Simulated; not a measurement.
# Hf2Hg4, a composed functional: a self-consistent calculation at fixed positions

Program: an electronic-structure code (development build), plane waves with its own PAW datasets. The cell is a known structure type with other elements put in, at an estimated volume, with no exact symmetry. It was generated, and needn't be a real material.

## Input

Lengths are in Å, energies in eV and positions fractional. Keys for the starting density, mixing and convergence are left out.

```yaml
crystal:
  lattice:
    - [0.0374897, 4.11060612, 4.1365808]
    - [4.23552684, -0.03421453, 4.20828502]
    - [4.24801641, 4.19479992, -0.0467041]
  atoms:
    - { symbol: Hf, position: [0.990965, 0.004719, 0.978573] }
    - { symbol: Hf, position: [0.251429, 0.23504, 0.242742] }
    - { symbol: Hg, position: [0.63313, 0.608519, 0.657881] }
    - { symbol: Hg, position: [0.14836, 0.643509, 0.544238] }
    - { symbol: Hg, position: [0.593532, 0.660305, 0.147879] }
    - { symbol: Hg, position: [0.59499, 0.152749, 0.608866] }
kpoints:
  mp_grid: { grid: [4, 4, 4], shift: [0.0, 0.5, 0.5] }
magnetization:
  spin_polarized: false
scf:
  occupations: { method: fermi_dirac }
  lower_state_search: "off"
hamiltonian:
  pseudopotentials: { kind: paw }
  xc: { exchange: { pbe: 0.22, rpw86: 0.78 }, correlation: vwn5 }
basis:
  ecutwfc: 420
```

## Result

- Free energy: -87608.6211 eV per cell, -14601.4368 eV per atom (its zero depends on the PAW datasets)
- Energy extrapolated to zero smearing: -87608.5142 eV per cell
- Valence electrons: 132
- k-points at the start of the run: 32
- Spin: not polarised

Electrons near each atom are the smooth valence density's integral over a sphere (radii in Å: Hf 1.40, Hg 1.40). The spheres may overlap, only waves up to 11 Å⁻¹ are summed, and the values aren't ionic charges.

| Atom | Electrons |
|---|---|
| Hf 1 | 23.66 |
| Hf 2 | 23.67 |
| Hg 3 | 18.66 |
| Hg 4 | 18.77 |
| Hg 5 | 18.75 |
| Hg 6 | 18.66 |

Long-wave Fourier components of the smooth valence density, as its integral over the cell times exp(-iG·r), in electrons:

| h k l | d, Å | Re | Im |
|---|---|---|---|
| 0 0 1 | 4.901 | -5.23 | -3.26 |
| 0 1 0 | 4.881 | 1.46 | 1.44 |
| 1 1 1 | 4.827 | -0.21 | -1.75 |
| 1 0 0 | 4.770 | -6.98 | -3.08 |
| 0 1 1 | 4.223 | 11.1 | -0.53 |
| 1 1 0 | 4.194 | 4.30 | -1.71 |
| 1 0 1 | 4.168 | -6.18 | 3.31 |
| 0 1 -1 | 2.999 | 31.8 | -1.04 |
| 1 2 1 | 2.985 | 32.8 | 4.32 |
| 1 1 2 | 2.985 | 31.1 | 27.5 |
| 1 0 -1 | 2.967 | 37.2 | 4.16 |
| 1 -1 0 | 2.949 | 33.5 | -1.21 |
| 2 1 1 | 2.916 | 33.0 | 11.0 |
| 0 1 2 | 2.553 | 23.4 | 29.4 |

This state isn't known to be the ground state.
